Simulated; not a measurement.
# PRh2, a composed functional: a self-consistent calculation at fixed positions

Program: an electronic-structure code (development build), plane waves with its own PAW datasets. The cell is strained, with displaced atoms. It was generated, and needn't be a real material.

## Input

Lengths are in Å, energies in eV and positions fractional. Keys for the starting density, mixing and convergence are left out.

```yaml
crystal:
  lattice:
    - [0.003473, 2.796435, 2.800497]
    - [2.794588, 0.005887, 2.798082]
    - [2.796979, 2.796412, 0.003496]
  atoms:
    - { symbol: P, position: [0.949524, 0.99038, 0.975941] }
    - { symbol: Rh, position: [0.292113, 0.231962, 0.244426] }
    - { symbol: Rh, position: [0.808155, 0.728968, 0.718802] }
kpoints:
  mp_grid: { grid: [6, 6, 6], shift: [0.0, 0.0, 0.0] }
magnetization:
  spin_polarized: false
scf:
  occupations: { method: tetrahedron }
  lower_state_search: "off"
hamiltonian:
  pseudopotentials: { kind: paw }
  xc: { exchange: { slater: 0.71, rpbe: 0.29 }, correlation: lda }
basis:
  ecutwfc: 420
```

## Result

- Free energy: -13404.2830 eV per cell, -4468.0943 eV per atom (its zero depends on the PAW datasets)
- Valence electrons: 39
- k-points at the start of the run: 112
- Spin: not polarised

Electrons near each atom are the smooth valence density's integral over a sphere (radii in Å: P 1.39, Rh 1.40). The spheres may overlap, only waves up to 11 Å⁻¹ are summed, and the values aren't ionic charges.

| Atom | Electrons |
|---|---|
| P 1 | 5.64 |
| Rh 2 | 16.62 |
| Rh 3 | 16.61 |

Long-wave Fourier components of the smooth valence density, as the integral over the cell of the density times exp(-iG·r), in electrons:

| h k l | d, Å | Re | Im |
|---|---|---|---|
| 1 1 1 | 3.232 | 2.60 | 0.93 |
| 1 0 0 | 3.227 | 2.95 | 0.27 |
| 0 0 1 | 3.227 | 0.18 | 0.09 |
| 0 1 0 | 3.223 | 1.80 | 0.10 |
| 1 1 0 | 2.797 | -18.4 | 4.48 |
| 0 1 1 | 2.794 | -18.0 | -4.42 |
| 1 0 1 | 2.793 | -18.4 | 4.75 |
| 2 1 1 | 1.979 | 12.3 | -4.79 |
| 1 1 2 | 1.978 | 13.2 | 0.70 |
| 1 2 1 | 1.977 | 13.3 | 0.77 |
| 1 0 -1 | 1.976 | 12.1 | -5.35 |
| 0 1 -1 | 1.975 | 13.3 | 0.06 |
| 1 -1 0 | 1.973 | 12.1 | -5.44 |
| 2 2 1 | 1.688 | -0.14 | 0.02 |

This state isn't known to be the ground state.
